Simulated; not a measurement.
# Sm2Cs2Cd2Se6, a composed functional: a self-consistent calculation at fixed positions

Program: an electronic-structure code (development build), plane waves with its own PAW datasets. The cell is disordered. It was generated, and needn't be a real material.

## Input

Lengths are in Å, energies in eV and positions fractional. Keys for the starting density, mixing and convergence are left out.

```yaml
crystal:
  lattice:
    - [7.216127, -0.189626, -1.397226]
    - [1.275473, 7.676727, 0.871811]
    - [0.284258, 0.50049, 6.935333]
  atoms:
    - { symbol: Sm, position: [0.277023, 0.550476, 0.840775] }
    - { symbol: Sm, position: [0.002862, 0.73458, 0.147787] }
    - { symbol: Cs, position: [0.887692, 0.917384, 0.587009] }
    - { symbol: Cs, position: [0.692991, 0.37626, 0.20778] }
    - { symbol: Cd, position: [0.181775, 0.242082, 0.21993] }
    - { symbol: Cd, position: [0.372863, 0.87673, 0.345161] }
    - { symbol: Se, position: [0.338449, 0.49079, 0.427461] }
    - { symbol: Se, position: [0.921438, 0.132945, 0.954786] }
    - { symbol: Se, position: [0.033768, 0.407262, 0.548142] }
    - { symbol: Se, position: [0.565952, 0.251777, 0.767992] }
    - { symbol: Se, position: [0.749629, 0.520816, 0.707271] }
    - { symbol: Se, position: [0.60747, 0.963232, 0.071791] }
kpoints:
  mp_grid: { grid: [3, 3, 3], shift: [0.0, 0.0, 0.0] }
magnetization:
  spin_polarized: false
scf:
  occupations: { method: fermi_dirac }
  lower_state_search: "off"
hamiltonian:
  pseudopotentials: { kind: paw }
  xc: { exchange: rpbe, correlation: pbe }
basis:
  ecutwfc: 420
```

## Result

- Free energy: -77241.3735 eV per cell, -6436.7811 eV per atom (its zero depends on the PAW datasets)
- Energy extrapolated to zero smearing: -77240.5196 eV per cell
- Valence electrons: 186
- k-points at the start of the run: 14
- Spin: not polarised

Electrons near each atom are the smooth valence density's integral over a sphere (radii in Å: Sm 1.40, Cs 1.40, Cd 1.40, Se 1.40). The spheres may overlap, only waves up to 11 Å⁻¹ are summed, and the values aren't ionic charges.

| Atom | Electrons |
|---|---|
| Sm 1 | 13.69 |
| Sm 2 | 13.69 |
| Cs 3 | 6.72 |
| Cs 4 | 6.75 |
| Cd 5 | 18.67 |
| Cd 6 | 18.66 |
| Se 7 | 14.98 |
| Se 8 | 14.95 |
| Se 9 | 14.97 |
| Se 10 | 14.88 |
| Se 11 | 14.92 |
| Se 12 | 14.91 |

Long-wave Fourier components of the smooth valence density, as its integral over the cell times exp(-iG·r), in electrons:

| h k l | d, Å | Re | Im |
|---|---|---|---|
| 0 1 0 | 7.608 | -17.2 | -18.4 |
| 1 0 0 | 7.190 | 3.88 | -11.2 |
| 0 0 1 | 6.727 | 2.63 | -11.3 |
| 0 1 1 | 5.661 | 41.9 | -33.2 |
| 1 1 0 | 5.654 | -4.66 | 9.26 |
| 1 0 -1 | 5.413 | 37.9 | 21.7 |
| 1 -1 0 | 4.882 | -11.5 | 20.5 |
| 0 1 -1 | 4.587 | 16.2 | 21.5 |
| 1 -1 -1 | 4.537 | -7.21 | 5.82 |
| 1 0 1 | 4.529 | -28.1 | 17.7 |
| 1 1 1 | 4.364 | -6.16 | 36.9 |
| 1 1 -1 | 4.294 | 21.2 | -6.36 |
| 0 2 0 | 3.804 | 12.4 | 16.8 |
| 0 2 1 | 3.655 | 4.92 | -12.0 |

This state isn't known to be the ground state.
